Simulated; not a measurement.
# KCsCl2, PBE: a self-consistent calculation at fixed positions

Program: an electronic-structure code (development build), plane waves with its own PAW datasets. The cell is a known structure type with other elements put in, at an estimated volume. It was generated, and needn't be a real material.

## Input

Lengths are in Å, energies in eV and positions fractional. Keys for the starting density, mixing and convergence are left out.

```yaml
crystal:
  lattice:
    - [5.409717, 0.0, 0.0]
    - [1.790667, 5.104759, 0.0]
    - [1.790667, 1.269498, 4.944387]
  atoms:
    - { symbol: K, position: [0.5, 0.5, 0.5] }
    - { symbol: Cs, position: [0.0, 0.0, 0.0] }
    - { symbol: Cl, position: [0.2913, 0.2913, 0.2913] }
    - { symbol: Cl, position: [0.7087, 0.7087, 0.7087] }
kpoints:
  mp_grid: { grid: [4, 4, 4], shift: [0.5, 0.5, 0.5] }
magnetization:
  spin_polarized: false
scf:
  occupations: { method: fermi_dirac }
  lower_state_search: "off"
hamiltonian:
  pseudopotentials: { kind: paw }
  xc: pbe
basis:
  ecutwfc: 420
```

## Result

- Free energy: -9374.0754 eV per cell, -2343.5189 eV per atom (its zero depends on the PAW datasets)
- Energy extrapolated to zero smearing: -9374.0754 eV per cell
- Valence electrons: 32
- k-points at the start of the run: 10
- Spin: not polarised

Electrons near each atom are the smooth valence density's integral over a sphere (radii in Å: K 1.40, Cs 1.40, Cl 1.28). The spheres may overlap, only waves up to 11 Å⁻¹ are summed, and the values aren't ionic charges.

| Atom | Electrons |
|---|---|
| K 1 | 7.99 |
| Cs 2 | 6.69 |
| Cl 3 | 6.26 |
| Cl 4 | 6.26 |

Long-wave Fourier components of the smooth valence density, as its integral over the cell times exp(-iG·r), in electrons:

| h k l | d, Å | Re | Im |
|---|---|---|---|
| 0 0 1 | 4.944 | -4.08 | 0.00 |
| 0 1 0 | 4.944 | -4.08 | 0.00 |
| 1 0 0 | 4.944 | -4.08 | 0.00 |
| 1 0 1 | 4.034 | 2.35 | 0.00 |
| 1 1 0 | 4.034 | 2.35 | 0.00 |
| 0 1 1 | 4.034 | 2.35 | 0.00 |
| 1 1 1 | 4.027 | 5.53 | 0.00 |
| 0 1 -1 | 3.129 | 16.1 | 0.00 |
| 1 0 -1 | 3.129 | 16.1 | 0.00 |
| 1 -1 0 | 3.129 | 16.1 | 0.00 |
| 1 1 -1 | 2.644 | -3.77 | 0.00 |
| 1 -1 1 | 2.644 | -3.77 | 0.00 |
| 1 -1 -1 | 2.644 | -3.77 | 0.00 |
| 1 2 1 | 2.638 | 9.50 | 0.00 |

This state isn't known to be the ground state.
